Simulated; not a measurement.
# Nb3Ge6, r2SCAN: a self-consistent calculation at fixed positions

Program: an electronic-structure code (development build), plane waves with its own PAW datasets. The cell matches entry 4124629 of the Crystallography Open Database, at 1.038 times its volume per atom.

## Input

Lengths are in Å, energies in eV and positions fractional. Keys for the starting density, mixing and convergence are left out.

```yaml
crystal:
  lattice:
    - [5.02759635, 0.0, 0.0]
    - [-2.51379818, 4.35402398, 0.0]
    - [0.0, 0.0, 6.86510891]
  atoms:
    - { symbol: Nb, position: [0.5, 0.0, 0.5] }
    - { symbol: Nb, position: [0.5, 0.5, 0.83333] }
    - { symbol: Nb, position: [0.0, 0.5, 0.16667] }
    - { symbol: Ge, position: [0.16667, 0.33334, 0.5] }
    - { symbol: Ge, position: [0.83333, 0.16667, 0.83333] }
    - { symbol: Ge, position: [0.66666, 0.83333, 0.16667] }
    - { symbol: Ge, position: [0.83333, 0.66666, 0.5] }
    - { symbol: Ge, position: [0.16667, 0.83333, 0.83333] }
    - { symbol: Ge, position: [0.33334, 0.16667, 0.16667] }
kpoints:
  mp_grid: { grid: [4, 4, 3], shift: [0.0, 0.0, 0.0] }
magnetization:
  spin_polarized: false
scf:
  occupations: { method: fermi_dirac }
  lower_state_search: "off"
hamiltonian:
  pseudopotentials: { kind: paw }
  xc: r2scan
basis:
  ecutwfc: 500
```

## Result

- Free energy: -39511.2325 eV per cell, -4390.1369 eV per atom (its zero depends on the PAW datasets)
- Energy extrapolated to zero smearing: -39511.1668 eV per cell
- Valence electrons: 123
- k-points at the start of the run: 8
- Spin: not polarised

Electrons near each atom are the smooth valence density's integral over a sphere (radii in Å: Nb 1.40, Ge 1.40). The spheres may overlap, only waves up to 11 Å⁻¹ are summed, and the values aren't ionic charges.

| Atom | Electrons |
|---|---|
| Nb 1 | 11.30 |
| Nb 2 | 11.30 |
| Nb 3 | 11.30 |
| Ge 4 | 13.07 |
| Ge 5 | 13.07 |
| Ge 6 | 13.07 |
| Ge 7 | 13.07 |
| Ge 8 | 13.07 |
| Ge 9 | 13.07 |

Long-wave Fourier components of the smooth valence density, as its integral over the cell times exp(-iG·r), in electrons:

| h k l | d, Å | Re | Im |
|---|---|---|---|
| 0 1 0 | 4.354 | 2.18 | 0.00 |
| 1 0 0 | 4.354 | 2.18 | 0.00 |
| 1 -1 0 | 4.354 | 2.18 | 0.00 |
| 0 1 1 | 3.677 | 4.93 | 0.00 |
| 0 1 -1 | 3.677 | 4.93 | 0.00 |
| 1 0 1 | 3.677 | -2.46 | 4.27 |
| 1 0 -1 | 3.677 | -2.46 | -4.27 |
| 1 -1 1 | 3.677 | -2.46 | -4.27 |
| 1 -1 -1 | 3.677 | -2.46 | 4.27 |
| 1 0 2 | 2.696 | 3.16 | 5.48 |
| 1 0 -2 | 2.696 | 3.16 | -5.48 |
| 1 -1 2 | 2.696 | 3.16 | -5.48 |
| 1 -1 -2 | 2.696 | 3.16 | 5.48 |
| 0 1 2 | 2.696 | -6.33 | 0.00 |

This state isn't known to be the ground state.
